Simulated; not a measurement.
# Lu6Sb2Fe, r2SCAN: a self-consistent calculation at fixed positions

Program: an electronic-structure code (development build), plane waves with its own PAW datasets. The cell is strained, with displaced atoms. It was generated, and needn't be a real material.

## Input

Lengths are in Å, energies in eV and positions fractional. Keys for the starting density, mixing and convergence are left out.

```yaml
crystal:
  lattice:
    - [7.701494, -0.027309, 0.213881]
    - [-3.874397, 6.746858, -0.195665]
    - [0.110171, -0.052772, 4.078072]
  atoms:
    - { symbol: Lu, position: [0.627352, 0.002014, 0.490949] }
    - { symbol: Lu, position: [0.379892, 0.395893, 0.509207] }
    - { symbol: Lu, position: [0.993571, 0.607141, 0.48512] }
    - { symbol: Sb, position: [0.337688, 0.67371, 0.000416] }
    - { symbol: Sb, position: [0.669934, 0.332623, 0.999254] }
    - { symbol: Lu, position: [0.221613, 0.977393, 0.971658] }
    - { symbol: Lu, position: [0.727884, 0.765862, 0.008122] }
    - { symbol: Lu, position: [0.0012, 0.224508, 0.008722] }
    - { symbol: Fe, position: [0.020848, 0.029295, 0.510678] }
kpoints:
  mp_grid: { grid: [3, 3, 5], shift: [0.5, 0.0, 0.0] }
magnetization:
  spin_polarized: false
scf:
  occupations: { method: cold, width: 0.0919 }
  lower_state_search: "off"
hamiltonian:
  pseudopotentials: { kind: paw }
  xc: r2scan
basis:
  ecutwfc: 500
```

## Result

- Free energy: -105950.0762 eV per cell, -11772.2307 eV per atom (its zero depends on the PAW datasets)
- Energy extrapolated to zero smearing: -105950.0760 eV per cell
- Valence electrons: 196
- k-points at the start of the run: 23
- Spin: not polarised

Electrons near each atom are the smooth valence density's integral over a sphere (radii in Å: Lu 1.40, Sb 1.40, Fe 1.40). The spheres may overlap, only waves up to 11 Å⁻¹ are summed, and the values aren't ionic charges.

| Atom | Electrons |
|---|---|
| Lu 1 | 22.94 |
| Lu 2 | 22.88 |
| Lu 3 | 22.83 |
| Sb 4 | 13.46 |
| Sb 5 | 13.34 |
| Lu 6 | 23.02 |
| Lu 7 | 23.04 |
| Lu 8 | 23.15 |
| Fe 9 | 15.90 |

Long-wave Fourier components of the smooth valence density, as its integral over the cell times exp(-iG·r), in electrons:

| h k l | d, Å | Re | Im |
|---|---|---|---|
| 0 1 0 | 6.731 | 17.4 | 0.94 |
| 1 -1 0 | 6.697 | 17.4 | 9.50 |
| 1 0 0 | 6.662 | 15.5 | 0.03 |
| 0 0 1 | 4.072 | 8.57 | 0.51 |
| 1 -2 0 | 3.886 | -6.89 | 15.0 |
| 1 1 0 | 3.866 | -2.53 | 1.26 |
| 2 -1 0 | 3.846 | -15.8 | -15.9 |
| 1 -1 1 | 3.577 | 11.7 | 3.97 |
| 1 0 1 | 3.529 | 10.6 | -0.46 |
| 0 1 -1 | 3.525 | 10.4 | 1.95 |
| 0 1 1 | 3.445 | 13.1 | 8.43 |
| 1 0 -1 | 3.422 | -0.91 | 2.01 |
| 1 -1 -1 | 3.390 | 3.57 | -2.06 |
| 0 2 0 | 3.366 | 10.1 | -1.65 |

This state isn't known to be the ground state.
